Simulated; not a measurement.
# Ga4Dy2, PBE: a self-consistent calculation at fixed positions

Program: an electronic-structure code (development build), plane waves with its own PAW datasets. The cell is disordered. It was generated, and needn't be a real material.

## Input

Lengths are in Å, energies in eV and positions fractional. Keys for the starting density, mixing and convergence are left out.

```yaml
crystal:
  lattice:
    - [5.035935, 0.451463, -0.579327]
    - [-0.877964, 4.745736, 0.242963]
    - [0.502237, 0.317085, 5.203368]
  atoms:
    - { symbol: Ga, position: [0.246277, 0.528848, 0.839144] }
    - { symbol: Ga, position: [0.53821, 0.314181, 0.14951] }
    - { symbol: Ga, position: [0.777015, 0.003458, 0.925029] }
    - { symbol: Ga, position: [0.204201, 0.906392, 0.101943] }
    - { symbol: Dy, position: [0.045061, 0.345875, 0.374313] }
    - { symbol: Dy, position: [0.614343, 0.787936, 0.453783] }
kpoints:
  mp_grid: { grid: [4, 4, 4], shift: [0.5, 0.5, 0.5] }
magnetization:
  spin_polarized: false
scf:
  occupations: { method: fermi_dirac }
  lower_state_search: "off"
hamiltonian:
  pseudopotentials: { kind: paw }
  xc: pbe
basis:
  ecutwfc: 420
```

## Result

- Free energy: -36336.1420 eV per cell, -6056.0237 eV per atom (its zero depends on the PAW datasets)
- Energy extrapolated to zero smearing: -36335.4203 eV per cell
- Valence electrons: 92
- k-points at the start of the run: 32
- Spin: not polarised

Electrons near each atom are the smooth valence density's integral over a sphere (radii in Å: Ga 1.40, Dy 1.40). The spheres may overlap, only waves up to 11 Å⁻¹ are summed, and the values aren't ionic charges.

| Atom | Electrons |
|---|---|
| Ga 1 | 12.14 |
| Ga 2 | 12.37 |
| Ga 3 | 12.11 |
| Ga 4 | 12.30 |
| Dy 5 | 18.04 |
| Dy 6 | 17.98 |

Long-wave Fourier components of the smooth valence density, as its integral over the cell times exp(-iG·r), in electrons:

| h k l | d, Å | Re | Im |
|---|---|---|---|
| 0 0 1 | 5.215 | 4.08 | -17.9 |
| 1 0 0 | 5.064 | -2.18 | -2.01 |
| 0 1 0 | 4.789 | -0.33 | 0.07 |
| 0 1 1 | 3.699 | 0.54 | -6.08 |
| 1 -1 0 | 3.663 | 0.20 | 26.7 |
| 1 0 -1 | 3.640 | -1.14 | -9.41 |
| 1 0 1 | 3.626 | -1.08 | -8.46 |
| 0 1 -1 | 3.377 | 19.7 | -4.18 |
| 1 1 0 | 3.321 | -4.99 | 4.16 |
| 1 -1 -1 | 3.105 | 8.53 | -19.9 |
| 1 -1 1 | 2.900 | -15.9 | -17.7 |
| 1 1 1 | 2.882 | 10.4 | 27.5 |
| 1 1 -1 | 2.728 | 42.2 | 20.3 |
| 0 0 2 | 2.607 | 10.3 | 15.8 |

This state isn't known to be the ground state.
